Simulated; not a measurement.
# Er2SnCu, PBE: a self-consistent calculation at fixed positions

Program: an electronic-structure code (development build), plane waves with its own PAW datasets. The cell is a known structure type with other elements put in, then strained and with its atoms displaced. It was generated, and needn't be a real material.

## Input

Lengths are in Å, energies in eV and positions fractional. Keys for the starting density, mixing and convergence are left out.

```yaml
crystal:
  lattice:
    - [-0.020296, 3.623905, 3.623411]
    - [3.609988, -0.020287, 3.623403]
    - [3.60289, 3.616799, -0.013189]
  atoms:
    - { symbol: Er, position: [0.502901, 0.490244, 0.486117] }
    - { symbol: Sn, position: [0.011641, 0.996324, 0.996064] }
    - { symbol: Cu, position: [0.75231, 0.751094, 0.748285] }
    - { symbol: Er, position: [0.250323, 0.248474, 0.24055] }
kpoints:
  mp_grid: { grid: [4, 4, 4], shift: [0.5, 0.5, 0.0] }
magnetization:
  spin_polarized: false
scf:
  occupations: { method: gaussian, width: 0.0477 }
  lower_state_search: "off"
hamiltonian:
  pseudopotentials: { kind: paw }
  xc: pbe
basis:
  ecutwfc: 420
```

## Result

- Free energy: -36821.8078 eV per cell, -9205.4520 eV per atom (its zero depends on the PAW datasets)
- Energy extrapolated to zero smearing: -36821.7720 eV per cell
- Valence electrons: 77
- k-points at the start of the run: 32
- Spin: not polarised

Electrons near each atom are the smooth valence density's integral over a sphere (radii in Å: Er 1.40, Sn 1.40, Cu 1.40). The spheres may overlap, only waves up to 11 Å⁻¹ are summed, and the values aren't ionic charges.

| Atom | Electrons |
|---|---|
| Er 1 | 20.13 |
| Sn 2 | 12.33 |
| Cu 3 | 18.20 |
| Er 4 | 20.14 |

Long-wave Fourier components of the smooth valence density, as its integral over the cell times exp(-iG·r), in electrons:

| h k l | d, Å | Re | Im |
|---|---|---|---|
| 1 0 0 | 4.197 | -6.78 | -1.34 |
| 0 1 0 | 4.197 | -6.66 | -1.72 |
| 0 0 1 | 4.186 | -6.04 | -2.11 |
| 1 1 1 | 4.166 | -8.15 | -1.69 |
| 1 0 1 | 3.630 | -6.29 | -0.21 |
| 1 1 0 | 3.630 | -6.29 | 0.44 |
| 0 1 1 | 3.616 | -6.42 | 1.68 |
| 1 -1 0 | 2.572 | 46.5 | -1.96 |
| 0 1 -1 | 2.572 | 46.6 | -1.24 |
| 1 0 -1 | 2.567 | 46.4 | -3.19 |
| 2 1 1 | 2.562 | 46.3 | 1.28 |
| 1 2 1 | 2.557 | 46.1 | 3.22 |
| 1 1 2 | 2.553 | 45.9 | 4.44 |
| 1 -1 1 | 2.194 | -5.09 | 0.26 |

This state isn't known to be the ground state.
